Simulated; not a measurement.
# K2NaF6Mo, revPBE: a self-consistent calculation at fixed positions

Program: an electronic-structure code (development build), plane waves with its own PAW datasets. The cell is a slab in vacuum. It was generated, and needn't be a real material.

## Input

Lengths are in Å, energies in eV and positions fractional. Keys for the starting density, mixing and convergence are left out.

```yaml
crystal:
  lattice:
    - [10.870263, 0.0, 0.0]
    - [-2.061911, 5.482501, 0.0]
    - [0.0, 0.0, 15.53429]
  atoms:
    - { symbol: K, position: [0.526871, 0.044978, 0.10768] }
    - { symbol: K, position: [0.805486, 0.71676, 0.021872] }
    - { symbol: Na, position: [0.904542, 0.248861, 0.152689] }
    - { symbol: F, position: [0.819915, 0.223715, 0.014488] }
    - { symbol: F, position: [0.304869, 0.708769, 0.03141] }
    - { symbol: F, position: [0.552193, 0.551229, 0.102203] }
    - { symbol: F, position: [0.045906, 0.056614, 0.100796] }
    - { symbol: F, position: [0.296151, 0.189408, 0.023558] }
    - { symbol: F, position: [0.03938, 0.586044, 0.102911] }
    - { symbol: Mo, position: [0.17623, 0.877904, 0.065718] }
kpoints:
  mp_grid: { grid: [2, 4, 1], shift: [0.5, 0.0, 0.0] }
magnetization:
  spin_polarized: false
scf:
  occupations: { method: fermi_dirac }
  lower_state_search: "off"
hamiltonian:
  pseudopotentials: { kind: paw }
  xc: revpbe
basis:
  ecutwfc: 420
```

## Result

- Free energy: -14394.3784 eV per cell, -1439.4378 eV per atom (its zero depends on the PAW datasets)
- Energy extrapolated to zero smearing: -14394.2463 eV per cell
- Valence electrons: 83
- k-points at the start of the run: 4
- Spin: not polarised

Electrons near each atom are the smooth valence density's integral over a sphere (radii in Å: K 1.40, Na 1.40, F 0.96, Mo 1.40). The spheres may overlap, only waves up to 11 Å⁻¹ are summed, and the values aren't ionic charges.

| Atom | Electrons |
|---|---|
| K 1 | 7.78 |
| K 2 | 7.79 |
| Na 3 | 8.27 |
| F 4 | 6.65 |
| F 5 | 6.63 |
| F 6 | 6.63 |
| F 7 | 6.67 |
| F 8 | 6.64 |
| F 9 | 6.73 |
| Mo 10 | 12.59 |

Long-wave Fourier components of the smooth valence density, as the integral over the cell of the density times exp(-iG·r), in electrons:

| h k l | d, Å | Re | Im |
|---|---|---|---|
| 0 0 1 | 15.534 | 70.6 | -34.6 |
| 1 0 0 | 10.175 | 12.7 | -6.06 |
| 1 0 1 | 8.511 | 8.29 | -13.4 |
| 1 0 -1 | 8.511 | 11.1 | -0.11 |
| 0 0 2 | 7.767 | 40.8 | -52.5 |
| 1 0 2 | 6.174 | -1.62 | -16.3 |
| 1 0 -2 | 6.174 | 7.75 | 1.11 |
| 1 -1 0 | 5.744 | -7.44 | -6.86 |
| 0 1 0 | 5.482 | 9.29 | 1.72 |
| 1 -1 1 | 5.388 | -5.58 | -3.02 |
| 1 -1 -1 | 5.388 | -4.60 | -12.8 |
| 0 0 3 | 5.178 | 10.3 | -48.5 |
| 0 1 1 | 5.170 | 6.40 | 0.11 |
| 0 1 -1 | 5.170 | 9.90 | 7.49 |

This state isn't known to be the ground state.
